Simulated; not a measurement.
# Zn2Cr4F8, PBE: a self-consistent calculation at fixed positions

Program: an electronic-structure code (development build), plane waves with its own PAW datasets. The cell is a slab in vacuum. It was generated, and needn't be a real material.

## Input

Lengths are in Å, energies in eV and positions fractional. Keys for the starting density, mixing and convergence are left out.

```yaml
crystal:
  lattice:
    - [6.484298, 0.0, 0.0]
    - [-3.560225, -5.415464, 0.0]
    - [0.0, 0.0, 21.18454608]
  atoms:
    - { symbol: Zn, position: [0.050006, 0.995339, 0.48554238] }
    - { symbol: Zn, position: [0.332019, 0.598734, 0.53992441] }
    - { symbol: Cr, position: [0.674436, 0.276055, 0.52011948] }
    - { symbol: Cr, position: [0.442671, 0.428768, 0.40123588] }
    - { symbol: Cr, position: [0.493021, 0.919137, 0.4104051] }
    - { symbol: Cr, position: [0.037533, 0.456272, 0.40425442] }
    - { symbol: F, position: [0.003072, 0.945219, 0.59876412] }
    - { symbol: F, position: [0.535647, 0.44065, 0.5901728] }
    - { symbol: F, position: [0.865802, 0.635623, 0.4495556] }
    - { symbol: F, position: [0.004621, 0.452904, 0.58609034] }
    - { symbol: F, position: [0.837457, 0.164297, 0.45859928] }
    - { symbol: F, position: [0.398086, 0.67184, 0.45271931] }
    - { symbol: F, position: [0.423432, 0.143304, 0.45774155] }
    - { symbol: F, position: [0.523519, 0.017369, 0.57174107] }
kpoints:
  mp_grid: { grid: [4, 4, 1], shift: [0.0, 0.5, 0.0] }
magnetization:
  spin_polarized: false
scf:
  occupations: { method: fermi_dirac }
  lower_state_search: "off"
hamiltonian:
  pseudopotentials: { kind: paw }
  xc: pbe
efield:
  axis: 3
  dipole_correction: true
  amplitude: -0.189
basis:
  ecutwfc: 420
```

## Result

- Free energy: -26598.3284 eV per cell, -1899.8806 eV per atom (its zero depends on the PAW datasets)
- Energy extrapolated to zero smearing: -26597.9108 eV per cell
- Valence electrons: 136
- k-points at the start of the run: 8
- Spin: not polarised

Electrons near each atom are the smooth valence density's integral over a sphere (radii in Å: Zn 1.40, Cr 1.40, F 0.96). The spheres may overlap, only waves up to 11 Å⁻¹ are summed, and the values aren't ionic charges.

| Atom | Electrons |
|---|---|
| Zn 1 | 10.88 |
| Zn 2 | 11.05 |
| Cr 3 | 13.68 |
| Cr 4 | 12.94 |
| Cr 5 | 14.19 |
| Cr 6 | 13.06 |
| F 7 | 6.49 |
| F 8 | 6.54 |
| F 9 | 6.66 |
| F 10 | 6.59 |
| F 11 | 6.74 |
| F 12 | 6.92 |
| F 13 | 6.78 |
| F 14 | 6.66 |

Long-wave Fourier components of the smooth valence density, as its integral over the cell times exp(-iG·r), in electrons:

| h k l | d, Å | Re | Im |
|---|---|---|---|
| 0 0 1 | 21.184 | -122 | -12.8 |
| 0 0 2 | 10.592 | 84.6 | 20.8 |
| 0 0 3 | 7.061 | -37.5 | -21.7 |
| 1 -1 0 | 5.706 | -15.6 | 5.65 |
| 1 -1 1 | 5.509 | 20.2 | -0.37 |
| 1 -1 -1 | 5.509 | 8.84 | -8.43 |
| 1 0 0 | 5.418 | -14.9 | -3.73 |
| 0 1 0 | 5.415 | -11.4 | -10.9 |
| 0 0 4 | 5.296 | -4.48 | 16.6 |
| 1 0 1 | 5.249 | 9.31 | 7.80 |
| 1 0 -1 | 5.249 | 17.0 | -2.76 |
| 0 1 1 | 5.247 | 8.65 | 14.4 |
| 0 1 -1 | 5.247 | 8.57 | 5.96 |
| 1 -1 2 | 5.023 | -19.8 | -4.69 |

This state isn't known to be the ground state.
